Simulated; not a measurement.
# Se4SnCdCu2, r2SCAN with spin-orbit coupling: a self-consistent calculation at fixed positions

Program: an electronic-structure code (development build), plane waves with its own PAW datasets. The cell matches entry 1531985 of the Crystallography Open Database, at 1.026 times its volume per atom.

## Input

Lengths are in Å, energies in eV and positions fractional. Keys for the starting density, mixing and convergence are left out.

```yaml
crystal:
  lattice:
    - [0.0, 5.883525, 0.0]
    - [5.883525, 0.0, 0.0]
    - [2.941762, 2.941762, -5.750649]
  atoms:
    - { symbol: Se, position: [0.39975, 0.39975, 0.7247] }
    - { symbol: Se, position: [0.60025, 0.12445, 0.2753] }
    - { symbol: Se, position: [0.87555, 0.87555, 0.7247] }
    - { symbol: Se, position: [0.12445, 0.60025, 0.2753] }
    - { symbol: Sn, position: [0.5, 0.5, 0.0] }
    - { symbol: Cd, position: [0.0, 0.0, 0.0] }
    - { symbol: Cu, position: [0.75, 0.25, 0.5] }
    - { symbol: Cu, position: [0.25, 0.75, 0.5] }
kpoints:
  mp_grid: { grid: [4, 4, 3], shift: [0.5, 0.5, 0.0] }
magnetization:
  noncollinear: true
  spin_orbit: true
scf:
  occupations: { method: fermi_dirac, width: 0.136 }
hamiltonian:
  pseudopotentials: { kind: paw_fr }
  xc: r2scan
basis:
  ecutwfc: 500
```

## Result

- Free energy: -49450.5438 eV per cell, -6181.3180 eV per atom (its zero depends on the PAW datasets)
- Energy extrapolated to zero smearing: -49450.5356 eV per cell
- Valence electrons: 136
- k-points at the start of the run: 16
- Spin: spinor wavefunctions, with every site's spin moment under 0.01 μB

Electrons near each atom are the smooth valence density's integral over a sphere (radii in Å: Se 1.40, Sn 1.40, Cd 1.40, Cu 1.40). The spheres may overlap, only waves up to 11 Å⁻¹ are summed, and the values aren't ionic charges.

| Atom | Electrons |
|---|---|
| Se 1 | 15.15 |
| Se 2 | 15.15 |
| Se 3 | 15.15 |
| Se 4 | 15.15 |
| Sn 5 | 12.34 |
| Cd 6 | 18.68 |
| Cu 7 | 18.54 |
| Cu 8 | 18.54 |

Long-wave Fourier components of the smooth valence density, as its integral over the cell times exp(-iG·r), in electrons:

| h k l | d, Å | Re | Im |
|---|---|---|---|
| 0 0 1 | 5.751 | -14.8 | 0.00 |
| 0 1 0 | 5.238 | 3.23 | 0.00 |
| 0 1 1 | 5.238 | 3.23 | 0.00 |
| 1 0 0 | 5.238 | 3.23 | 0.00 |
| 1 0 1 | 5.238 | 3.23 | 0.00 |
| 1 1 1 | 4.160 | -6.52 | 0.00 |
| 1 -1 0 | 4.160 | -6.52 | 0.00 |
| 1 -1 1 | 3.371 | 53.8 | 45.9 |
| 1 -1 -1 | 3.371 | 53.8 | -45.9 |
| 1 1 0 | 3.371 | 53.8 | 45.9 |
| 1 1 2 | 3.371 | 53.8 | -45.9 |
| 0 1 2 | 3.212 | 8.51 | 0.00 |
| 0 1 -1 | 3.212 | 8.51 | 0.00 |
| 1 0 2 | 3.212 | 8.51 | 0.00 |

This state isn't known to be the ground state.
